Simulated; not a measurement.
# AuGd2Si4Al6, a composed functional: a self-consistent calculation at fixed positions

Program: an electronic-structure code (development build), plane waves with its own PAW datasets. The cell is strained, with displaced atoms. It was generated, and needn't be a real material.

## Input

Lengths are in Å, energies in eV and positions fractional. Keys for the starting density, mixing and convergence are left out.

```yaml
crystal:
  lattice:
    - [4.181848, 0.022278, -0.052361]
    - [-2.07163, 3.599349, 0.060628]
    - [-2.296003, 1.353033, 17.325906]
  atoms:
    - { symbol: Au, position: [0.985048, 0.957736, 0.998262] }
    - { symbol: Gd, position: [0.455814, 0.600561, 0.309846] }
    - { symbol: Gd, position: [0.54784, 0.373351, 0.696255] }
    - { symbol: Si, position: [0.135787, 0.866301, 0.404978] }
    - { symbol: Si, position: [0.847496, 0.075912, 0.586405] }
    - { symbol: Si, position: [0.722436, 0.250185, 0.214047] }
    - { symbol: Si, position: [0.291365, 0.74958, 0.803815] }
    - { symbol: Al, position: [0.811818, 0.212653, 0.449987] }
    - { symbol: Al, position: [0.174284, 0.788812, 0.560038] }
    - { symbol: Al, position: [0.676433, 0.30504, 0.042321] }
    - { symbol: Al, position: [0.345232, 0.742735, 0.940155] }
    - { symbol: Al, position: [0.034076, 0.958206, 0.14748] }
    - { symbol: Al, position: [0.951427, 0.047766, 0.84915] }
kpoints:
  mp_grid: { grid: [5, 5, 1], shift: [0.0, 0.0, 0.5] }
magnetization:
  spin_polarized: false
scf:
  occupations: { method: fermi_dirac, width: 0.0841 }
  lower_state_search: standard
hamiltonian:
  pseudopotentials: { kind: paw }
  xc: { exchange: r2scan, correlation: pbe }
basis:
  ecutwfc: 500
```

## Result

- Free energy: -37639.8743 eV per cell, -2895.3749 eV per atom (its zero depends on the PAW datasets)
- Energy extrapolated to zero smearing: -37639.7811 eV per cell
- Valence electrons: 89
- k-points at the start of the run: 13
- Spin: not polarised

Electrons near each atom are the smooth valence density's integral over a sphere (radii in Å: Au 1.40, Gd 1.40, Si 1.40, Al 1.40). The spheres may overlap, only waves up to 11 Å⁻¹ are summed, and the values aren't ionic charges.

| Atom | Electrons |
|---|---|
| Au 1 | 18.33 |
| Gd 2 | 15.89 |
| Gd 3 | 15.85 |
| Si 4 | 3.55 |
| Si 5 | 3.67 |
| Si 6 | 3.35 |
| Si 7 | 3.61 |
| Al 8 | 2.22 |
| Al 9 | 2.21 |
| Al 10 | 2.22 |
| Al 11 | 2.38 |
| Al 12 | 1.98 |
| Al 13 | 2.19 |

Long-wave Fourier components of the smooth valence density, as its integral over the cell times exp(-iG·r), in electrons:

| h k l | d, Å | Re | Im |
|---|---|---|---|
| 0 0 1 | 17.282 | 5.45 | 0.63 |
| 0 0 2 | 8.641 | -3.94 | 2.34 |
| 0 0 3 | 5.761 | 36.1 | 0.28 |
| 0 0 4 | 4.321 | 16.7 | -0.40 |
| 1 0 0 | 3.623 | -6.71 | 1.85 |
| 1 0 -1 | 3.606 | 22.9 | 1.26 |
| 1 -1 -1 | 3.600 | -6.97 | -0.84 |
| 0 1 0 | 3.596 | -0.56 | 2.66 |
| 0 1 1 | 3.585 | 29.1 | 5.13 |
| 1 -1 0 | 3.552 | 21.4 | -3.37 |
| 1 -1 -2 | 3.497 | 16.3 | -1.92 |
| 1 0 1 | 3.489 | 14.6 | 0.78 |
| 0 1 -1 | 3.461 | 5.32 | 2.15 |
| 0 0 5 | 3.456 | -3.49 | 2.41 |

This state isn't known to be the ground state.
